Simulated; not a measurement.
# Ga2Ni6Y6, PBE: a self-consistent calculation at fixed positions

Program: an electronic-structure code (development build), plane waves with its own PAW datasets. The cell is a known structure type with other elements put in, then strained and with its atoms displaced. It was generated, and needn't be a real material.

## Input

Lengths are in Å, energies in eV and positions fractional. Keys for the starting density, mixing and convergence are left out.

```yaml
crystal:
  lattice:
    - [4.026926, 0.067751, 0.085519]
    - [1.92989, -4.950664, 0.154091]
    - [-0.2715, 0.286531, -12.863307]
  atoms:
    - { symbol: Ga, position: [0.008548, 0.987728, 0.003751] }
    - { symbol: Ga, position: [0.003126, 0.009927, 0.499895] }
    - { symbol: Ni, position: [0.726877, 0.598845, 0.751311] }
    - { symbol: Ni, position: [0.306528, 0.401415, 0.249245] }
    - { symbol: "Y", position: [0.993977, 0.998414, 0.752072] }
    - { symbol: "Y", position: [0.012155, 0.003521, 0.252401] }
    - { symbol: Ni, position: [0.584305, 0.85529, 0.906089] }
    - { symbol: Ni, position: [0.413755, 0.147866, 0.415198] }
    - { symbol: Ni, position: [0.431775, 0.141404, 0.094424] }
    - { symbol: Ni, position: [0.573009, 0.856726, 0.58567] }
    - { symbol: "Y", position: [0.278733, 0.423264, 0.899608] }
    - { symbol: "Y", position: [0.694007, 0.576979, 0.397563] }
    - { symbol: "Y", position: [0.721407, 0.577066, 0.098092] }
    - { symbol: "Y", position: [0.3115, 0.404601, 0.604288] }
kpoints:
  mp_grid: { grid: [5, 4, 2], shift: [0.5, 0.0, 0.0] }
magnetization:
  spin_polarized: false
scf:
  occupations: { method: fermi_dirac }
  lower_state_search: "off"
hamiltonian:
  pseudopotentials: { kind: paw }
  xc: pbe
basis:
  ecutwfc: 420
```

## Result

- Free energy: -65703.3031 eV per cell, -4693.0931 eV per atom (its zero depends on the PAW datasets)
- Energy extrapolated to zero smearing: -65703.1267 eV per cell
- Valence electrons: 200
- k-points at the start of the run: 22
- Spin: not polarised

Electrons near each atom are the smooth valence density's integral over a sphere (radii in Å: Ga 1.40, Ni 1.38, Y 1.40). The spheres may overlap, only waves up to 11 Å⁻¹ are summed, and the values aren't ionic charges.

| Atom | Electrons |
|---|---|
| Ga 1 | 12.36 |
| Ga 2 | 12.38 |
| Ni 3 | 17.73 |
| Ni 4 | 17.73 |
| Y 5 | 8.97 |
| Y 6 | 8.96 |
| Ni 7 | 17.83 |
| Ni 8 | 17.85 |
| Ni 9 | 17.81 |
| Ni 10 | 17.80 |
| Y 11 | 8.96 |
| Y 12 | 9.00 |
| Y 13 | 8.97 |
| Y 14 | 8.99 |

Long-wave Fourier components of the smooth valence density, as its integral over the cell times exp(-iG·r), in electrons:

| h k l | d, Å | Re | Im |
|---|---|---|---|
| 0 0 1 | 12.845 | -0.53 | -0.05 |
| 0 0 2 | 6.422 | 11.4 | -0.02 |
| 0 1 0 | 4.979 | 23.9 | -0.78 |
| 0 1 -1 | 4.715 | 35.6 | 2.75 |
| 0 1 1 | 4.572 | -37.5 | 2.62 |
| 0 0 3 | 4.282 | -4.72 | -0.95 |
| 0 1 -2 | 4.025 | 42.7 | 1.33 |
| 0 1 2 | 3.850 | 38.9 | -1.10 |
| 1 0 0 | 3.776 | -33.8 | 0.10 |
| 1 1 0 | 3.685 | -38.1 | 0.48 |
| 1 0 -1 | 3.646 | 31.9 | -0.95 |
| 1 0 1 | 3.600 | -27.3 | 4.42 |
| 1 1 -1 | 3.597 | -25.1 | 6.22 |
| 1 1 1 | 3.490 | 24.1 | -0.99 |

This state isn't known to be the ground state.
